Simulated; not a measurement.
# S6P2N2, r2SCAN: a self-consistent calculation at fixed positions

Program: an electronic-structure code (development build), plane waves with its own PAW datasets. The cell is a known structure type with other elements put in, then strained and with its atoms displaced. It was generated, and needn't be a real material.

## Input

Lengths are in Å, energies in eV and positions fractional. Keys for the starting density, mixing and convergence are left out.

```yaml
crystal:
  lattice:
    - [6.056172, 0.004436, 0.019239]
    - [-2.95079, 5.287625, -0.023057]
    - [-1.847893, -1.911136, 6.250099]
  atoms:
    - { symbol: S, position: [0.103359, 0.353196, 0.220275] }
    - { symbol: S, position: [0.89126, 0.65334, 0.789361] }
    - { symbol: S, position: [0.280755, 0.255665, 0.731865] }
    - { symbol: S, position: [0.688319, 0.748456, 0.251924] }
    - { symbol: S, position: [0.491372, 0.135981, 0.28651] }
    - { symbol: S, position: [0.498148, 0.850835, 0.699573] }
    - { symbol: P, position: [0.440018, 0.416001, 0.35027] }
    - { symbol: P, position: [0.553999, 0.558264, 0.653858] }
    - { symbol: "N", position: [0.891381, 0.243863, 0.658188] }
    - { symbol: "N", position: [0.132928, 0.773322, 0.360577] }
kpoints:
  mp_grid: { grid: [4, 4, 3], shift: [0.0, 0.0, 0.0] }
magnetization:
  spin_polarized: false
scf:
  occupations: { method: fermi_dirac, width: 0.0444 }
  lower_state_search: "off"
hamiltonian:
  pseudopotentials: { kind: paw }
  xc: r2scan
basis:
  ecutwfc: 500
```

## Result

- Free energy: -7709.2625 eV per cell, -770.9262 eV per atom (its zero depends on the PAW datasets)
- Energy extrapolated to zero smearing: -7709.2454 eV per cell
- Valence electrons: 56
- k-points at the start of the run: 26
- Spin: not polarised

Electrons near each atom are the smooth valence density's integral over a sphere (radii in Å: S 1.32, P 1.39, N 1.02). The spheres may overlap, only waves up to 11 Å⁻¹ are summed, and the values aren't ionic charges.

| Atom | Electrons |
|---|---|
| S 1 | 5.59 |
| S 2 | 5.69 |
| S 3 | 5.28 |
| S 4 | 5.12 |
| S 5 | 5.41 |
| S 6 | 5.30 |
| P 7 | 6.43 |
| P 8 | 6.60 |
| N 9 | 4.16 |
| N 10 | 4.12 |

Long-wave Fourier components of the smooth valence density, as its integral over the cell times exp(-iG·r), in electrons:

| h k l | d, Å | Re | Im |
|---|---|---|---|
| 0 0 1 | 6.251 | -10.9 | 0.15 |
| 1 -1 0 | 5.197 | 5.11 | 0.72 |
| 0 1 0 | 5.055 | -5.24 | -0.19 |
| 1 0 0 | 4.903 | -4.25 | -0.93 |
| 1 0 -1 | 4.841 | 7.53 | 0.03 |
| 0 1 -1 | 4.658 | 0.47 | 1.06 |
| 1 -1 -1 | 4.199 | 2.17 | -0.59 |
| 1 -1 1 | 3.821 | -1.08 | 0.49 |
| 0 1 1 | 3.464 | 0.55 | -0.51 |
| 1 0 1 | 3.302 | -1.33 | 1.85 |
| 1 0 -2 | 3.246 | -1.44 | -0.72 |
| 0 0 2 | 3.126 | -17.7 | -0.35 |
| 0 1 -2 | 3.098 | 6.02 | 0.60 |
| 1 1 -1 | 3.059 | -10.7 | 0.00 |

This state isn't known to be the ground state.
